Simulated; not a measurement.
# CSH2, r2SCAN: a self-consistent calculation at fixed positions

Program: an electronic-structure code (development build), plane waves with its own PAW datasets. The system is an isolated atom, molecule or cluster in a periodic box.

## Input

Lengths are in Å, energies in eV and positions fractional. Keys for the starting density, mixing and convergence are left out.

```yaml
crystal:
  lattice:
    - [8.2932, 0.0, 0.0]
    - [0.0, 10.674712, 0.0]
    - [0.0, 0.0, 10.334724]
  atoms:
    - { symbol: C, position: [0.501515492, 0.511611806, 0.492727234], spin: 0.5 }
    - { symbol: S, position: [0.484842476, 0.396214347, 0.407410294], spin: 0.5 }
    - { symbol: H, position: [0.515157524, 0.603785653, 0.454531294], spin: 0.0 }
    - { symbol: H, position: [0.495918261, 0.494141975, 0.592589706], spin: 0.0 }
kpoints:
  mp_grid: { grid: [1, 1, 1], shift: [0.0, 0.0, 0.0] }
magnetization:
  spin_polarized: true
scf:
  occupations: { method: fermi_dirac, width: 0.0751 }
hamiltonian:
  pseudopotentials: { kind: paw }
  xc: r2scan
basis:
  ecutwfc: 500
total_charge: 1
```

## Result

- Free energy: -1181.2361 eV per cell, -295.3090 eV per atom (its zero depends on the PAW datasets)
- Energy extrapolated to zero smearing: -1181.2361 eV per cell
- Valence electrons: 11
- k-points at the start of the run: 1
- Spin: collinear
- Total spin moment of the cell: about 1.0 μB

Electrons near each atom are the smooth valence density's integral over a sphere (radii in Å: C 1.06, S 1.32, H 0.66). The spheres may overlap, only waves up to 11 Å⁻¹ are summed, and the values aren't ionic charges. The spin moments are the program's own, from other spheres that don't overlap.

| Atom | Electrons | Spin moment, μB |
|---|---|---|
| C 1 | 4.53 | -0.01 |
| S 2 | 5.50 | 0.22 |
| H 3 | 0.85 | 0.03 |
| H 4 | 0.88 | 0.04 |

Long-wave Fourier components of the smooth valence density, as its integral over the cell times exp(-iG·r), in electrons:

| h k l | d, Å | Re | Im |
|---|---|---|---|
| 0 1 0 | 10.675 | -9.28 | -2.38 |
| 0 0 1 | 10.335 | -9.45 | -2.76 |
| 1 0 0 | 8.293 | -10.1 | -0.38 |
| 0 1 1 | 7.425 | 6.62 | 3.78 |
| 0 1 -1 | 7.425 | 9.48 | -0.27 |
| 1 1 0 | 6.549 | 8.23 | 2.38 |
| 1 -1 0 | 6.549 | 8.84 | -1.82 |
| 1 0 1 | 6.468 | 8.49 | 2.75 |
| 1 0 -1 | 6.468 | 8.90 | -2.18 |
| 1 1 1 | 5.532 | -5.75 | -3.41 |
| 1 1 -1 | 5.532 | -8.61 | -0.09 |
| 1 -1 1 | 5.532 | -8.79 | -0.61 |
| 1 -1 -1 | 5.532 | -6.54 | 3.28 |
| 0 2 0 | 5.337 | 5.43 | 2.98 |

This state isn't known to be the ground state.
